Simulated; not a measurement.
# Mn3NiN, PBE: a self-consistent calculation at fixed positions

Program: an electronic-structure code (development build), plane waves with its own PAW datasets. The cell is a known structure type with other elements put in, at an estimated volume. It was generated, and needn't be a real material.

## Input

Lengths are in Å, energies in eV and positions fractional. Keys for the starting density, mixing and convergence are left out.

```yaml
crystal:
  lattice:
    - [3.819399, 0.0, 0.0]
    - [0.0, 3.819399, 0.0]
    - [0.0, 0.0, 3.819399]
  atoms:
    - { symbol: Mn, position: [0.0, 0.5, 0.5], spin: 4.5 }
    - { symbol: Mn, position: [0.5, 0.0, 0.5], spin: -4.5 }
    - { symbol: Mn, position: [0.5, 0.5, 0.0], spin: 4.5 }
    - { symbol: Ni, position: [0.0, 0.0, 0.0], spin: -2.0 }
    - { symbol: "N", position: [0.5, 0.5, 0.5] }
kpoints:
  mp_grid: { grid: [5, 5, 5], shift: [0.0, 0.0, 0.0] }
magnetization:
  spin_polarized: true
  magnetic_field: 10.86
scf:
  occupations: { method: fermi_dirac }
hamiltonian:
  pseudopotentials: { kind: paw }
  xc: pbe
basis:
  ecutwfc: 420
```

## Result

- Free energy: -17921.1807 eV per cell, -3584.2361 eV per atom (its zero depends on the PAW datasets)
- Energy extrapolated to zero smearing: -17921.1021 eV per cell
- Valence electrons: 68
- k-points at the start of the run: 18
- Spin: collinear
- Total spin moment of the cell: about 2.5 μB

Electrons near each atom are the smooth valence density's integral over a sphere (radii in Å: Mn 1.40, Ni 1.38, N 1.02). The spheres may overlap, only waves up to 11 Å⁻¹ are summed, and the values aren't ionic charges. The spin moments are the program's own, from other spheres that don't overlap.

| Atom | Electrons | Spin moment, μB |
|---|---|---|
| Mn 1 | 15.14 | 2.19 |
| Mn 2 | 15.12 | -2.41 |
| Mn 3 | 15.14 | 2.19 |
| Ni 4 | 17.62 | 0.32 |
| N 5 | 5.32 | -0.02 |

Long-wave Fourier components of the smooth valence density, as its integral over the cell times exp(-iG·r), in electrons:

| h k l | d, Å | Re | Im |
|---|---|---|---|
| 0 0 1 | 3.819 | -0.58 | 0.00 |
| 0 1 0 | 3.819 | -0.65 | 0.00 |
| 1 0 0 | 3.819 | -0.58 | 0.00 |
| 0 1 1 | 2.701 | 6.24 | 0.00 |
| 0 1 -1 | 2.701 | 6.24 | 0.00 |
| 1 0 1 | 2.701 | 6.23 | 0.00 |
| 1 0 -1 | 2.701 | 6.23 | 0.00 |
| 1 1 0 | 2.701 | 6.24 | 0.00 |
| 1 -1 0 | 2.701 | 6.24 | 0.00 |
| 1 1 1 | 2.205 | 33.4 | 0.00 |
| 1 1 -1 | 2.205 | 33.4 | 0.00 |
| 1 -1 1 | 2.205 | 33.4 | 0.00 |
| 1 -1 -1 | 2.205 | 33.4 | 0.00 |
| 0 0 2 | 1.910 | 33.3 | 0.00 |

This state isn't known to be the ground state.
